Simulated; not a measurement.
# Se4HgIn2, a composed functional: a self-consistent calculation at fixed positions

Program: an electronic-structure code (development build), plane waves with its own PAW datasets. The cell is a slab in vacuum. It was generated, and needn't be a real material.

## Input

Lengths are in Å, energies in eV and positions fractional. Keys for the starting density, mixing and convergence are left out.

```yaml
crystal:
  lattice:
    - [5.622549, 0.0, 0.0]
    - [-2.758988, 6.652431, 0.0]
    - [0.0, 0.0, 21.36896649]
  atoms:
    - { symbol: Se, position: [0.163475, 0.745023, 0.3977731] }
    - { symbol: Se, position: [0.417276, 0.390695, 0.45667721] }
    - { symbol: Se, position: [0.747966, 0.993787, 0.54491022] }
    - { symbol: Se, position: [0.102647, 0.597515, 0.6022269] }
    - { symbol: Hg, position: [0.177397, 0.292024, 0.54955958] }
    - { symbol: In, position: [0.873823, 0.642897, 0.47876614] }
    - { symbol: In, position: [0.547181, 0.075784, 0.43412022] }
kpoints:
  mp_grid: { grid: [4, 3, 1], shift: [0.0, 0.5, 0.0] }
magnetization:
  spin_polarized: false
scf:
  occupations: { method: fermi_dirac }
  lower_state_search: "off"
hamiltonian:
  pseudopotentials: { kind: paw }
  xc:
    exchange: { pbe: { weight: 1.0, kappa: 0.486, mu: 0.2392 } }
    correlation: pbe
efield:
  axis: 3
  dipole_correction: true
  amplitude: 0.025
basis:
  ecutwfc: 420
```

## Result

- Free energy: -46911.8713 eV per cell, -6701.6959 eV per atom (its zero depends on the PAW datasets)
- Energy extrapolated to zero smearing: -46911.8028 eV per cell
- Valence electrons: 110
- k-points at the start of the run: 7
- Spin: not polarised

Electrons near each atom are the smooth valence density's integral over a sphere (radii in Å: Se 1.40, Hg 1.40, In 1.40). The spheres may overlap, only waves up to 11 Å⁻¹ are summed, and the values aren't ionic charges.

| Atom | Electrons |
|---|---|
| Se 1 | 15.09 |
| Se 2 | 15.13 |
| Se 3 | 14.84 |
| Se 4 | 14.73 |
| Hg 5 | 18.69 |
| In 6 | 11.51 |
| In 7 | 11.34 |

Long-wave Fourier components of the smooth valence density, as its integral over the cell times exp(-iG·r), in electrons:

| h k l | d, Å | Re | Im |
|---|---|---|---|
| 0 0 1 | 21.369 | -99.1 | -0.60 |
| 0 0 2 | 10.684 | 70.6 | 0.79 |
| 0 0 3 | 7.123 | -34.6 | -0.39 |
| 0 1 0 | 6.652 | -10.9 | 0.91 |
| 0 1 1 | 6.352 | 14.4 | -2.07 |
| 0 1 -1 | 6.352 | 3.55 | 6.47 |
| 0 1 2 | 5.647 | -13.6 | -4.23 |
| 0 1 -2 | 5.647 | 4.73 | -15.0 |
| 0 0 4 | 5.342 | 2.57 | -0.47 |
| 1 0 0 | 5.194 | 10.8 | -17.9 |
| 1 -1 0 | 5.164 | -8.36 | 4.01 |
| 1 0 1 | 5.047 | -9.12 | 24.3 |
| 1 0 -1 | 5.047 | -6.85 | 2.98 |
| 1 -1 1 | 5.020 | -10.8 | -1.50 |

This state isn't known to be the ground state.
